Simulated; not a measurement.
# Hg2Al2F8, r2SCAN +U: a self-consistent calculation at fixed positions

Program: an electronic-structure code (development build), plane waves with its own PAW datasets. The cell is a known structure type with other elements put in, at an estimated volume. It was generated, and needn't be a real material.

## Input

Lengths are in Å, energies in eV and positions fractional. Keys for the starting density, mixing and convergence are left out.

```yaml
crystal:
  lattice:
    - [0.0, 5.027376, 0.0]
    - [5.027376, 0.0, 0.0]
    - [2.513688, 2.513688, -6.260999]
  atoms:
    - { symbol: Hg, position: [0.75, 0.25, 0.5] }
    - { symbol: Hg, position: [0.25, 0.75, 0.5] }
    - { symbol: Al, position: [0.0, 0.0, 0.0] }
    - { symbol: Al, position: [0.5, 0.5, 0.0] }
    - { symbol: F, position: [0.2237, 0.2763, 0.0] }
    - { symbol: F, position: [0.2763, 0.7763, 0.0] }
    - { symbol: F, position: [0.7763, 0.7237, 0.0] }
    - { symbol: F, position: [0.7237, 0.2237, 0.0] }
    - { symbol: F, position: [0.1371, 0.1371, 0.7258] }
    - { symbol: F, position: [0.3629, 0.3629, 0.2742] }
    - { symbol: F, position: [0.8629, 0.8629, 0.2742] }
    - { symbol: F, position: [0.6371, 0.6371, 0.7258] }
kpoints:
  mp_grid: { grid: [4, 4, 3], shift: [0.0, 0.0, 0.5] }
magnetization:
  spin_polarized: false
scf:
  occupations: { method: fermi_dirac }
  lower_state_search: "off"
hamiltonian:
  pseudopotentials: { kind: paw }
  xc: r2scan
  hubbard:
    projectors: all-electron-ortho-atomic
    sites: [{ species: Hg, l: d, u_eff: 8.09 }]
basis:
  ecutwfc: 500
```

## Result

- Free energy: -35225.3914 eV per cell, -2935.4493 eV per atom (its zero depends on the PAW datasets)
- Energy extrapolated to zero smearing: -35225.3453 eV per cell
- Valence electrons: 102
- k-points at the start of the run: 17
- Spin: not polarised

Electrons near each atom are the smooth valence density's integral over a sphere (radii in Å: Hg 1.40, Al 1.40, F 0.96). The spheres may overlap, only waves up to 11 Å⁻¹ are summed, and the values aren't ionic charges.

| Atom | Electrons |
|---|---|
| Hg 1 | 18.22 |
| Hg 2 | 18.22 |
| Al 3 | 5.48 |
| Al 4 | 5.48 |
| F 5 | 6.87 |
| F 6 | 6.87 |
| F 7 | 6.87 |
| F 8 | 6.87 |
| F 9 | 6.78 |
| F 10 | 6.78 |
| F 11 | 6.78 |
| F 12 | 6.78 |

Eigenvalues of the Hubbard occupation matrices (for one spin):

- Hg 1 5d: 1.00 1.00 1.00 1.00 1.00
- Hg 2 5d: 1.00 1.00 1.00 1.00 1.00

Long-wave Fourier components of the smooth valence density, as its integral over the cell times exp(-iG·r), in electrons:

| h k l | d, Å | Re | Im |
|---|---|---|---|
| 0 0 1 | 6.261 | -8.79 | 0.00 |
| 1 1 1 | 3.555 | -3.51 | 0.00 |
| 1 -1 0 | 3.555 | -3.52 | 0.00 |
| 0 0 2 | 3.131 | 27.8 | 0.00 |
| 1 1 0 | 3.091 | 22.5 | 0.00 |
| 1 1 2 | 3.091 | 22.5 | 0.00 |
| 1 -1 1 | 3.091 | 22.5 | 0.00 |
| 1 -1 -1 | 3.091 | 22.5 | 0.00 |
| 0 2 1 | 2.514 | 22.5 | 0.00 |
| 2 0 1 | 2.514 | 22.5 | 0.00 |
| 1 1 3 | 2.349 | -38.1 | 0.00 |
| 1 1 -1 | 2.349 | -38.1 | 0.00 |
| 1 -1 2 | 2.349 | -38.1 | 0.00 |
| 1 -1 -2 | 2.349 | -38.1 | 0.00 |

This state isn't known to be the ground state.
